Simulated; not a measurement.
# EuRh2Sb2, PBE: a self-consistent calculation at fixed positions

Program: an electronic-structure code (development build), plane waves with its own PAW datasets. The cell is a known structure type with other elements put in, at an estimated volume. It was generated, and needn't be a real material.

## Input

Lengths are in Å, energies in eV and positions fractional. Keys for the starting density, mixing and convergence are left out.

```yaml
crystal:
  lattice:
    - [0.0, 4.446679, 0.0]
    - [4.446679, 0.0, 0.0]
    - [2.223339, 2.223339, -5.542753]
  atoms:
    - { symbol: Eu, position: [0.0, 0.0, 0.0], spin: 7, spin_axis: [-0.15266, 0.66338, 0.73254] }
    - { symbol: Rh, position: [0.75, 0.25, 0.5], spin: 1, spin_axis: [-0.47611, -0.67525, 0.56335] }
    - { symbol: Rh, position: [0.25, 0.75, 0.5], spin: 1, spin_axis: [-0.36769, 0.9209, -0.12937] }
    - { symbol: Sb, position: [0.375, 0.375, 0.25] }
    - { symbol: Sb, position: [0.625, 0.625, 0.75] }
kpoints:
  mp_grid: { grid: [4, 4, 3], shift: [0.0, 0.0, 0.0] }
magnetization:
  noncollinear: true
  spin_orbit: false
scf:
  occupations: { method: fermi_dirac }
hamiltonian:
  pseudopotentials: { kind: paw }
  xc: pbe
basis:
  ecutwfc: 420
```

## Result

- Free energy: -34544.5326 eV per cell, -6908.9065 eV per atom (its zero depends on the PAW datasets)
- Energy extrapolated to zero smearing: -34544.4307 eV per cell
- Valence electrons: 81
- k-points at the start of the run: 26
- Spin: spinor wavefunctions
- Total spin moment of the cell: about (-1.1, 4.7, 5.2) μB

Electrons near each atom are the smooth valence density's integral over a sphere (radii in Å: Eu 1.40, Rh 1.40, Sb 1.40). The spheres may overlap, only waves up to 11 Å⁻¹ are summed, and the values aren't ionic charges. The spin moments are the program's own, under a smooth weight round each atom that overlaps its neighbours', so an atom can show some of a neighbour's spin and they needn't add up to the total.

| Atom | Electrons | Spin moment (x, y, z), μB |
|---|---|---|
| Eu 1 | 14.76 | -0.98, 4.23, 4.67 |
| Rh 2 | 16.32 | -0.01, 0.05, 0.06 |
| Rh 3 | 16.32 | -0.01, 0.05, 0.06 |
| Sb 4 | 13.36 | 0.00, 0.00, 0.00 |
| Sb 5 | 13.36 | 0.00, 0.00, 0.00 |

Long-wave Fourier components of the smooth valence density, as its integral over the cell times exp(-iG·r), in electrons:

| h k l | d, Å | Re | Im |
|---|---|---|---|
| 0 0 1 | 5.543 | -15.6 | 0.00 |
| 0 1 1 | 4.127 | -3.40 | 0.00 |
| 1 0 1 | 4.127 | -3.40 | 0.00 |
| 0 1 0 | 4.127 | -3.40 | 0.00 |
| 1 0 0 | 4.127 | -3.40 | 0.00 |
| 1 1 1 | 3.144 | 6.13 | 0.00 |
| 1 -1 0 | 3.144 | 6.12 | 0.00 |
| 0 1 2 | 2.842 | 21.2 | 0.00 |
| 0 1 -1 | 2.842 | 21.2 | 0.00 |
| 1 0 2 | 2.842 | 21.2 | 0.00 |
| 1 0 -1 | 2.842 | 21.2 | 0.00 |
| 0 0 2 | 2.771 | 12.3 | 0.00 |
| 1 1 0 | 2.735 | 28.6 | 0.00 |
| 1 1 2 | 2.735 | 28.6 | 0.00 |

This state isn't known to be the ground state.
